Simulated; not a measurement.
# Be3Rh3As3, LDA: a self-consistent calculation at fixed positions

Program: an electronic-structure code (development build), plane waves with its own PAW datasets. The cell is a known structure type with other elements put in, at an estimated volume. It was generated, and needn't be a real material.

## Input

Lengths are in Å, energies in eV and positions fractional. Keys for the starting density, mixing and convergence are left out.

```yaml
crystal:
  lattice:
    - [6.273411, 0.0, 0.0]
    - [-3.136706, 5.43293489, 0.0]
    - [0.0, 0.0, 3.47971919]
  atoms:
    - { symbol: Be, position: [0.594, 0.0, 0.5] }
    - { symbol: Be, position: [0.406, 0.406, 0.5] }
    - { symbol: Be, position: [0.0, 0.594, 0.5] }
    - { symbol: Rh, position: [0.257, 0.0, 0.0] }
    - { symbol: Rh, position: [0.743, 0.743, 0.0] }
    - { symbol: Rh, position: [0.0, 0.257, 0.0] }
    - { symbol: As, position: [0.0, 0.0, 0.5] }
    - { symbol: As, position: [0.3333, 0.6667, 0.0] }
    - { symbol: As, position: [0.6667, 0.3333, 0.0] }
kpoints:
  mp_grid: { grid: [4, 4, 5], shift: [0.0, 0.0, 0.5] }
magnetization:
  spin_polarized: false
scf:
  occupations: { method: fermi_dirac }
  lower_state_search: "off"
hamiltonian:
  pseudopotentials: { kind: paw }
  xc: lda
basis:
  ecutwfc: 420
```

## Result

- Free energy: -33421.6216 eV per cell, -3713.5135 eV per atom (its zero depends on the PAW datasets)
- Energy extrapolated to zero smearing: -33421.5585 eV per cell
- Valence electrons: 102
- k-points at the start of the run: 21
- Spin: not polarised

Electrons near each atom are the smooth valence density's integral over a sphere (radii in Å: Be 1.31, Rh 1.40, As 1.40). The spheres may overlap, only waves up to 11 Å⁻¹ are summed, and the values aren't ionic charges.

| Atom | Electrons |
|---|---|
| Be 1 | 1.63 |
| Be 2 | 1.63 |
| Be 3 | 1.63 |
| Rh 4 | 16.74 |
| Rh 5 | 16.74 |
| Rh 6 | 16.74 |
| As 7 | 14.98 |
| As 8 | 14.61 |
| As 9 | 14.61 |

Long-wave Fourier components of the smooth valence density, as its integral over the cell times exp(-iG·r), in electrons:

| h k l | d, Å | Re | Im |
|---|---|---|---|
| 0 1 0 | 5.433 | 12.4 | 0.00 |
| 1 0 0 | 5.433 | 12.4 | 0.00 |
| 1 -1 0 | 5.433 | 12.4 | 0.00 |
| 0 0 1 | 3.480 | 44.8 | 0.00 |
| 1 1 0 | 3.137 | 18.2 | -22.1 |
| 1 -2 0 | 3.137 | 18.2 | -22.1 |
| 2 -1 0 | 3.137 | 18.2 | 22.1 |
| 0 1 1 | 2.930 | -9.90 | 0.00 |
| 0 1 -1 | 2.930 | -9.90 | 0.00 |
| 1 0 1 | 2.930 | -9.90 | 0.00 |
| 1 0 -1 | 2.930 | -9.90 | 0.00 |
| 1 -1 1 | 2.930 | -9.90 | 0.00 |
| 1 -1 -1 | 2.930 | -9.90 | 0.00 |
| 0 2 0 | 2.716 | -9.26 | 0.00 |

This state isn't known to be the ground state.
